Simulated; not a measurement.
# C3H8, PBE: a self-consistent calculation at fixed positions

Program: an electronic-structure code (development build), plane waves with its own PAW datasets. The system is an isolated atom, molecule or cluster in a periodic box.

## Input

Lengths are in Å, energies in eV and positions fractional. Keys for the starting density, mixing and convergence are left out.

```yaml
crystal:
  lattice:
    - [12.42463, 0.0, 0.0]
    - [0.0, 13.251355, 0.0]
    - [0.0, 0.0, 12.396658]
  atoms:
    - { symbol: C, position: [0.561505265, 0.562470263, 0.541625474] }
    - { symbol: C, position: [0.45728615, 0.512816437, 0.544478113] }
    - { symbol: C, position: [0.474771687, 0.414054805, 0.463102199] }
    - { symbol: H, position: [0.60301532, 0.558871074, 0.465308888] }
    - { symbol: H, position: [0.552235916, 0.637250059, 0.569918525] }
    - { symbol: H, position: [0.613112962, 0.518232717, 0.607375272] }
    - { symbol: H, position: [0.427637185, 0.487772368, 0.612239989] }
    - { symbol: H, position: [0.39905686, 0.556384448, 0.495151045] }
    - { symbol: H, position: [0.501862931, 0.362749941, 0.502585288] }
    - { symbol: H, position: [0.386887038, 0.399173101, 0.433923886] }
    - { symbol: H, position: [0.516854226, 0.432150384, 0.387760011] }
kpoints:
  mp_grid: { grid: [1, 1, 1], shift: [0.0, 0.0, 0.0] }
magnetization:
  spin_polarized: false
scf:
  occupations: { method: fixed }
  lower_state_search: "off"
hamiltonian:
  pseudopotentials: { kind: paw }
  xc: pbe
basis:
  ecutwfc: 420
```

## Result

- Free energy: -879.9725 eV per cell, -79.9975 eV per atom (its zero depends on the PAW datasets)
- Valence electrons: 20
- k-points at the start of the run: 1
- Spin: not polarised

Electrons near each atom are the smooth valence density's integral over a sphere (radii in Å: C 1.06, H 0.66). The spheres may overlap, only waves up to 11 Å⁻¹ are summed, and the values aren't ionic charges.

| Atom | Electrons |
|---|---|
| C 1 | 4.69 |
| C 2 | 4.72 |
| C 3 | 4.62 |
| H 4 | 0.89 |
| H 5 | 0.92 |
| H 6 | 0.77 |
| H 7 | 1.04 |
| H 8 | 0.87 |
| H 9 | 1.16 |
| H 10 | 0.80 |
| H 11 | 0.87 |

Long-wave Fourier components of the smooth valence density, as its integral over the cell times exp(-iG·r), in electrons:

| h k l | d, Å | Re | Im |
|---|---|---|---|
| 0 1 0 | 13.251 | -17.5 | -0.45 |
| 1 0 0 | 12.425 | -17.9 | -0.16 |
| 0 0 1 | 12.397 | -18.2 | 1.58 |
| 1 1 0 | 9.064 | 14.2 | 0.78 |
| 1 -1 0 | 9.064 | 17.1 | -0.41 |
| 0 1 1 | 9.053 | 14.3 | -1.19 |
| 0 1 -1 | 9.053 | 17.6 | 1.99 |
| 1 0 1 | 8.776 | 15.8 | -1.14 |
| 1 0 -1 | 8.776 | 16.9 | 1.54 |
| 1 1 1 | 7.317 | -11.0 | 0.55 |
| 1 1 -1 | 7.317 | -14.9 | -2.05 |
| 1 -1 1 | 7.317 | -16.7 | 1.72 |
| 1 -1 -1 | 7.317 | -14.5 | -1.08 |
| 0 2 0 | 6.626 | 11.5 | 0.32 |

This state isn't known to be the ground state.
